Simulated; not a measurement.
# Ho2O4H4, PBE: a self-consistent calculation at fixed positions

Program: an electronic-structure code (development build), plane waves with its own PAW datasets. The cell is a known structure type with other elements put in, at an estimated volume. It was generated, and needn't be a real material.

## Input

Lengths are in Å, energies in eV and positions fractional. Keys for the starting density, mixing and convergence are left out.

```yaml
crystal:
  lattice:
    - [3.09325236, 0.0, 0.0]
    - [1.54662618, -6.58230344, 0.0]
    - [0.0, 0.0, -3.98917685]
  atoms:
    - { symbol: Ho, position: [0.6828, 0.6344, 0.75], spin: 4.0 }
    - { symbol: Ho, position: [0.3172, 0.3656, 0.25], spin: 4.0 }
    - { symbol: O, position: [0.2902, 0.4196, 0.75] }
    - { symbol: O, position: [0.7098, 0.5804, 0.25] }
    - { symbol: O, position: [0.082, 0.836, 0.75] }
    - { symbol: O, position: [0.918, 0.164, 0.25] }
    - { symbol: H, position: [0.0186, 0.9628, 0.6076] }
    - { symbol: H, position: [0.9814, 0.0372, 0.1076] }
    - { symbol: H, position: [0.9814, 0.0372, 0.3924] }
    - { symbol: H, position: [0.0186, 0.9628, 0.8924] }
kpoints:
  mp_grid: { grid: [6, 3, 5], shift: [0.0, 0.5, 0.0] }
magnetization:
  spin_polarized: true
scf:
  occupations: { method: fermi_dirac, width: 0.0128 }
hamiltonian:
  pseudopotentials: { kind: paw }
  xc: pbe
basis:
  ecutwfc: 420
```

## Result

- Free energy: -24967.6271 eV per cell, -2496.7627 eV per atom (its zero depends on the PAW datasets)
- Energy extrapolated to zero smearing: -24967.6261 eV per cell
- Valence electrons: 70
- k-points at the start of the run: 30
- Spin: collinear
- Total spin moment of the cell: about 7.1 μB

Electrons near each atom are the smooth valence density's integral over a sphere (radii in Å: Ho 1.40, O 0.95, H 0.66). The spheres may overlap, only waves up to 11 Å⁻¹ are summed, and the values aren't ionic charges. The spin moments are the program's own, from other spheres that don't overlap.

| Atom | Electrons | Spin moment, μB |
|---|---|---|
| Ho 1 | 20.11 | 3.54 |
| Ho 2 | 20.11 | 3.54 |
| O 3 | 5.95 | 0.04 |
| O 4 | 5.95 | 0.04 |
| O 5 | 6.15 | -0.01 |
| O 6 | 6.15 | -0.01 |
| H 7 | 1.09 | -0.01 |
| H 8 | 1.09 | -0.01 |
| H 9 | 1.09 | -0.01 |
| H 10 | 1.09 | -0.01 |

Long-wave Fourier components of the smooth valence density, as its integral over the cell times exp(-iG·r), in electrons:

| h k l | d, Å | Re | Im |
|---|---|---|---|
| 0 1 0 | 6.582 | -25.9 | 0.00 |
| 0 1 1 | 3.412 | -25.9 | 0.00 |
| 0 1 -1 | 3.412 | 25.9 | 0.00 |
| 0 2 0 | 3.291 | -0.50 | 0.00 |
| 1 0 0 | 3.011 | -3.46 | 0.00 |
| 1 1 0 | 3.011 | -3.46 | 0.00 |
| 0 2 1 | 2.539 | 9.45 | 0.00 |
| 0 2 -1 | 2.539 | -9.45 | 0.00 |
| 1 2 0 | 2.528 | 30.4 | 0.00 |
| 1 -1 0 | 2.528 | 30.4 | 0.00 |
| 1 0 1 | 2.403 | -9.54 | 0.00 |
| 1 0 -1 | 2.403 | 9.54 | 0.00 |
| 1 1 1 | 2.403 | 9.54 | 0.00 |
| 1 1 -1 | 2.403 | -9.54 | 0.00 |

This state isn't known to be the ground state. An open f shell has many self-consistent states, and a run often ends in a higher one.
